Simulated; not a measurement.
# TlZnO4, r2SCAN: a self-consistent calculation at fixed positions

Program: an electronic-structure code (development build), plane waves with its own PAW datasets. The cell is a known structure type with other elements put in, then strained and with its atoms displaced. It was generated, and needn't be a real material.

## Input

Lengths are in Å, energies in eV and positions fractional. Keys for the starting density, mixing and convergence are left out.

```yaml
crystal:
  lattice:
    - [3.369464, -0.019457, -0.003113]
    - [-0.019457, 3.36714, -0.006831]
    - [-0.005493, -0.012054, 5.986655]
  atoms:
    - { symbol: Tl, position: [0.015065, 0.011392, 0.001126] }
    - { symbol: Zn, position: [0.507152, 0.499397, 0.501772] }
    - { symbol: O, position: [0.514786, 0.015029, 0.498301] }
    - { symbol: O, position: [0.992674, 0.503018, 0.504519] }
    - { symbol: O, position: [0.485053, 0.48408, 0.211873] }
    - { symbol: O, position: [0.501335, 0.485538, 0.782726] }
kpoints:
  mp_grid: { grid: [5, 5, 3], shift: [0.5, 0.0, 0.5] }
magnetization:
  spin_polarized: false
scf:
  occupations: { method: fermi_dirac, width: 0.0113 }
  lower_state_search: "off"
hamiltonian:
  pseudopotentials: { kind: paw }
  xc: r2scan
basis:
  ecutwfc: 500
```

## Result

- Free energy: -17043.9019 eV per cell, -2840.6503 eV per atom (its zero depends on the PAW datasets)
- Energy extrapolated to zero smearing: -17043.9004 eV per cell
- Valence electrons: 49
- k-points at the start of the run: 38
- Spin: not polarised

Electrons near each atom are the smooth valence density's integral over a sphere (radii in Å: Tl 1.40, Zn 1.40, O 0.95). The spheres may overlap, only waves up to 11 Å⁻¹ are summed, and the values aren't ionic charges.

| Atom | Electrons |
|---|---|
| Tl 1 | 10.99 |
| Zn 2 | 15.90 |
| O 3 | 5.76 |
| O 4 | 5.76 |
| O 5 | 5.55 |
| O 6 | 5.59 |

Long-wave Fourier components of the smooth valence density, as its integral over the cell times exp(-iG·r), in electrons:

| h k l | d, Å | Re | Im |
|---|---|---|---|
| 0 0 1 | 5.987 | -8.63 | 0.18 |
| 1 0 0 | 3.369 | -10.4 | -0.07 |
| 0 1 0 | 3.367 | -10.5 | -1.83 |
| 0 0 2 | 2.993 | 15.8 | -0.70 |
| 0 1 -1 | 2.940 | 12.9 | 0.04 |
| 1 0 -1 | 2.939 | 13.3 | -1.67 |
| 1 0 1 | 2.934 | 12.3 | -1.71 |
| 0 1 1 | 2.930 | 12.8 | -0.64 |
| 1 -1 0 | 2.396 | 12.2 | -1.10 |
| 1 1 0 | 2.368 | 12.0 | 0.43 |
| 0 1 -2 | 2.242 | 4.17 | -0.60 |
| 1 0 -2 | 2.240 | 4.31 | 0.59 |
| 1 0 2 | 2.236 | 3.97 | 0.62 |
| 0 1 2 | 2.233 | 4.07 | 0.53 |

This state isn't known to be the ground state.
